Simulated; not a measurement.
# Ba5Cd2Gd4O2, r2SCAN: a self-consistent calculation at fixed positions

Program: an electronic-structure code (development build), plane waves with its own PAW datasets. The cell is a slab in vacuum. It was generated, and needn't be a real material.

## Input

Lengths are in Å, energies in eV and positions fractional. Keys for the starting density, mixing and convergence are left out.

```yaml
crystal:
  lattice:
    - [19.902812, 0.0, 0.0]
    - [0.523117, -4.829297, 0.0]
    - [0.0, 0.0, 12.928158]
  atoms:
    - { symbol: Ba, position: [0.843552, 0.784242, 0.106334] }
    - { symbol: Ba, position: [0.48109, 0.476968, 0.142339] }
    - { symbol: Ba, position: [0.680318, 0.370563, 0.024914] }
    - { symbol: Ba, position: [0.648942, 0.870389, 0.232137] }
    - { symbol: Ba, position: [0.158841, 0.143149, 0.125653] }
    - { symbol: Cd, position: [0.349607, 0.018, 0.167195] }
    - { symbol: Cd, position: [0.980028, 0.216379, 0.070482] }
    - { symbol: Gd, position: [0.057896, 0.700487, 0.039057] }
    - { symbol: Gd, position: [0.27307, 0.55972, 0.216019] }
    - { symbol: Gd, position: [0.781831, 0.312062, 0.271202] }
    - { symbol: Gd, position: [0.93668, 0.24381, 0.281799] }
    - { symbol: O, position: [0.603062, 0.391225, 0.220177] }
    - { symbol: O, position: [0.726825, 0.835373, 0.018257] }
kpoints:
  mp_grid: { grid: [1, 4, 1], shift: [0.0, 0.0, 0.0] }
magnetization:
  spin_polarized: false
scf:
  occupations: { method: fermi_dirac, width: 0.0999 }
  lower_state_search: standard
hamiltonian:
  pseudopotentials: { kind: paw }
  xc: r2scan
basis:
  ecutwfc: 500
```

## Result

- Free energy: -84845.1675 eV per cell, -6526.5513 eV per atom (its zero depends on the PAW datasets)
- Energy extrapolated to zero smearing: -84844.8432 eV per cell
- Valence electrons: 174
- k-points at the start of the run: 3
- Spin: not polarised

Electrons near each atom are the smooth valence density's integral over a sphere (radii in Å: Ba 1.40, Cd 1.40, Gd 1.40, O 0.95). The spheres may overlap, only waves up to 11 Å⁻¹ are summed, and the values aren't ionic charges.

| Atom | Electrons |
|---|---|
| Ba 1 | 7.42 |
| Ba 2 | 7.32 |
| Ba 3 | 7.39 |
| Ba 4 | 7.40 |
| Ba 5 | 7.43 |
| Cd 6 | 18.80 |
| Cd 7 | 18.90 |
| Gd 8 | 15.89 |
| Gd 9 | 15.86 |
| Gd 10 | 15.93 |
| Gd 11 | 15.86 |
| O 12 | 5.57 |
| O 13 | 5.57 |

Long-wave Fourier components of the smooth valence density, as its integral over the cell times exp(-iG·r), in electrons:

| h k l | d, Å | Re | Im |
|---|---|---|---|
| 1 0 0 | 19.787 | 27.4 | 11.7 |
| 0 0 1 | 12.928 | 79.2 | -118 |
| 1 0 1 | 10.823 | 22.5 | -10.9 |
| 1 0 -1 | 10.823 | 15.1 | 4.32 |
| 2 0 0 | 9.893 | -5.66 | 15.1 |
| 2 0 1 | 7.857 | 34.4 | 6.29 |
| 2 0 -1 | 7.857 | -12.4 | -21.3 |
| 3 0 0 | 6.596 | 42.1 | 1.39 |
| 0 0 2 | 6.464 | -27.5 | -63.8 |
| 1 0 2 | 6.144 | 1.47 | 0.82 |
| 1 0 -2 | 6.144 | 43.6 | 3.80 |
| 3 0 1 | 5.875 | 42.1 | -37.0 |
| 3 0 -1 | 5.875 | 13.3 | 7.44 |
| 2 0 2 | 5.411 | 33.6 | -33.4 |

This state isn't known to be the ground state.
